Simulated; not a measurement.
# Pd2Mn2Lu, r2SCAN +U: a self-consistent calculation at fixed positions

Program: an electronic-structure code (development build), plane waves with its own PAW datasets. The cell is a known structure type with other elements put in, at an estimated volume. It was generated, and needn't be a real material.

## Input

Lengths are in Å, energies in eV and positions fractional. Keys for the starting density, mixing and convergence are left out.

```yaml
crystal:
  lattice:
    - [0.0, 4.076471, 0.0]
    - [4.076471, 0.0, 0.0]
    - [2.038236, 2.038236, -4.909909]
  atoms:
    - { symbol: Pd, position: [0.75, 0.25, 0.5] }
    - { symbol: Pd, position: [0.25, 0.75, 0.5] }
    - { symbol: Mn, position: [0.375, 0.375, 0.25] }
    - { symbol: Mn, position: [0.625, 0.625, 0.75] }
    - { symbol: Lu, position: [0.0, 0.0, 0.0] }
kpoints:
  mp_grid: { grid: [5, 5, 4], shift: [0.5, 0.5, 0.0] }
magnetization:
  spin_polarized: false
scf:
  occupations: { method: fermi_dirac, width: 0.0218 }
  lower_state_search: "off"
hamiltonian:
  pseudopotentials: { kind: paw }
  xc: r2scan
  hubbard:
    projectors: all-electron-ortho-atomic
    sites: [{ species: Mn, l: d, u_eff: 4.7 }]
basis:
  ecutwfc: 500
```

## Result

- Free energy: -36511.6345 eV per cell, -7302.3269 eV per atom (its zero depends on the PAW datasets)
- Energy extrapolated to zero smearing: -36511.6298 eV per cell
- Valence electrons: 91
- k-points at the start of the run: 33
- Spin: not polarised

Electrons near each atom are the smooth valence density's integral over a sphere (radii in Å: Pd 1.40, Mn 1.40, Lu 1.40). The spheres may overlap, only waves up to 11 Å⁻¹ are summed, and the values aren't ionic charges.

| Atom | Electrons |
|---|---|
| Pd 1 | 17.68 |
| Pd 2 | 17.68 |
| Mn 3 | 14.92 |
| Mn 4 | 14.92 |
| Lu 5 | 22.77 |

Eigenvalues of the Hubbard occupation matrices (for one spin):

- Mn 3 3d: 0.16 0.45 0.48 0.90 0.96
- Mn 4 3d: 0.16 0.45 0.48 0.90 0.96

Long-wave Fourier components of the smooth valence density, as its integral over the cell times exp(-iG·r), in electrons:

| h k l | d, Å | Re | Im |
|---|---|---|---|
| 0 0 1 | 4.910 | -9.04 | 0.00 |
| 0 1 1 | 3.765 | 2.57 | 0.00 |
| 1 0 1 | 3.765 | 2.57 | 0.00 |
| 0 1 0 | 3.765 | 2.57 | 0.00 |
| 1 0 0 | 3.765 | 2.57 | 0.00 |
| 1 1 1 | 2.882 | 14.5 | 0.00 |
| 1 -1 0 | 2.882 | 14.5 | 0.00 |
| 0 1 2 | 2.552 | 28.6 | 0.00 |
| 0 1 -1 | 2.552 | 28.6 | 0.00 |
| 1 0 2 | 2.552 | 28.6 | 0.00 |
| 1 0 -1 | 2.552 | 28.6 | 0.00 |
| 1 1 2 | 2.486 | 34.7 | 0.00 |
| 1 1 0 | 2.486 | 34.7 | 0.00 |
| 1 -1 1 | 2.486 | 34.7 | 0.00 |

A later search on this cell and these settings reached a state 332 meV per atom lower, so the state above isn't the ground state.
